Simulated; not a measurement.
# S8P2Ag6, a composed functional: a self-consistent calculation at fixed positions

Program: an electronic-structure code (development build), plane waves with its own PAW datasets. The cell is a known structure type with other elements put in, at an estimated volume. It was generated, and needn't be a real material.

## Input

Lengths are in Å, energies in eV and positions fractional. Keys for the starting density, mixing and convergence are left out.

```yaml
crystal:
  lattice:
    - [7.341733, 0.0, 0.0]
    - [0.0, 6.359207, 0.0]
    - [0.0, 0.0, 6.090898]
  atoms:
    - { symbol: S, position: [0.5, 0.35974, 0.13075] }
    - { symbol: S, position: [0.0, 0.64026, 0.63075] }
    - { symbol: S, position: [0.2565, 0.13423, 0.63259] }
    - { symbol: S, position: [0.2435, 0.86577, 0.13259] }
    - { symbol: S, position: [0.7435, 0.13423, 0.63259] }
    - { symbol: S, position: [0.7565, 0.86577, 0.13259] }
    - { symbol: P, position: [0.5, 0.67035, 0.9906] }
    - { symbol: P, position: [0.0, 0.32965, 0.4906] }
    - { symbol: Ag, position: [0.5, 0.35189, 0.49937] }
    - { symbol: Ag, position: [0.0, 0.64811, 0.99937] }
    - { symbol: S, position: [0.5, 0.68123, 0.65521] }
    - { symbol: S, position: [0.0, 0.31877, 0.15521] }
    - { symbol: Ag, position: [0.2536, 0.17207, 0.9864] }
    - { symbol: Ag, position: [0.2464, 0.82793, 0.4864] }
    - { symbol: Ag, position: [0.7464, 0.17207, 0.9864] }
    - { symbol: Ag, position: [0.7536, 0.82793, 0.4864] }
kpoints:
  mp_grid: { grid: [3, 3, 3], shift: [0.5, 0.5, 0.5] }
magnetization:
  spin_polarized: false
scf:
  occupations: { method: fermi_dirac }
  lower_state_search: "off"
hamiltonian:
  pseudopotentials: { kind: paw }
  xc: { exchange: rpbe, correlation: none }
total_charge: 1
basis:
  ecutwfc: 420
```

## Result

- Free energy: -53772.8541 eV per cell, -3360.8034 eV per atom (its zero depends on the PAW datasets)
- Energy extrapolated to zero smearing: -53772.7675 eV per cell
- Valence electrons: 171
- k-points at the start of the run: 8
- Spin: not polarised

Electrons near each atom are the smooth valence density's integral over a sphere (radii in Å: S 1.32, P 1.39, Ag 1.40). The spheres may overlap, only waves up to 11 Å⁻¹ are summed, and the values aren't ionic charges.

| Atom | Electrons |
|---|---|
| S 1 | 5.71 |
| S 2 | 5.71 |
| S 3 | 5.76 |
| S 4 | 5.76 |
| S 5 | 5.76 |
| S 6 | 5.76 |
| P 7 | 4.77 |
| P 8 | 4.77 |
| Ag 9 | 18.43 |
| Ag 10 | 18.43 |
| S 11 | 5.80 |
| S 12 | 5.80 |
| Ag 13 | 18.71 |
| Ag 14 | 18.71 |
| Ag 15 | 18.71 |
| Ag 16 | 18.71 |

Long-wave Fourier components of the smooth valence density, as its integral over the cell times exp(-iG·r), in electrons:

| h k l | d, Å | Re | Im |
|---|---|---|---|
| 0 1 0 | 6.359 | 10.7 | 0.00 |
| 1 1 0 | 4.807 | 0.00 | 20.6 |
| 1 -1 0 | 4.807 | 0.00 | -20.6 |
| 1 0 1 | 4.688 | 23.4 | -1.67 |
| 1 0 -1 | 4.688 | 23.4 | 1.67 |
| 0 1 1 | 4.399 | 2.56 | -24.5 |
| 0 1 -1 | 4.399 | -2.56 | -24.5 |
| 1 1 1 | 3.773 | -13.9 | -1.04 |
| 1 1 -1 | 3.773 | -13.9 | 1.04 |
| 1 -1 1 | 3.773 | -13.9 | -1.04 |
| 1 -1 -1 | 3.773 | -13.9 | 1.04 |
| 2 0 0 | 3.671 | -23.8 | 0.00 |
| 0 2 0 | 3.180 | -44.8 | 0.00 |
| 2 1 0 | 3.179 | -55.8 | 0.00 |

This state isn't known to be the ground state.
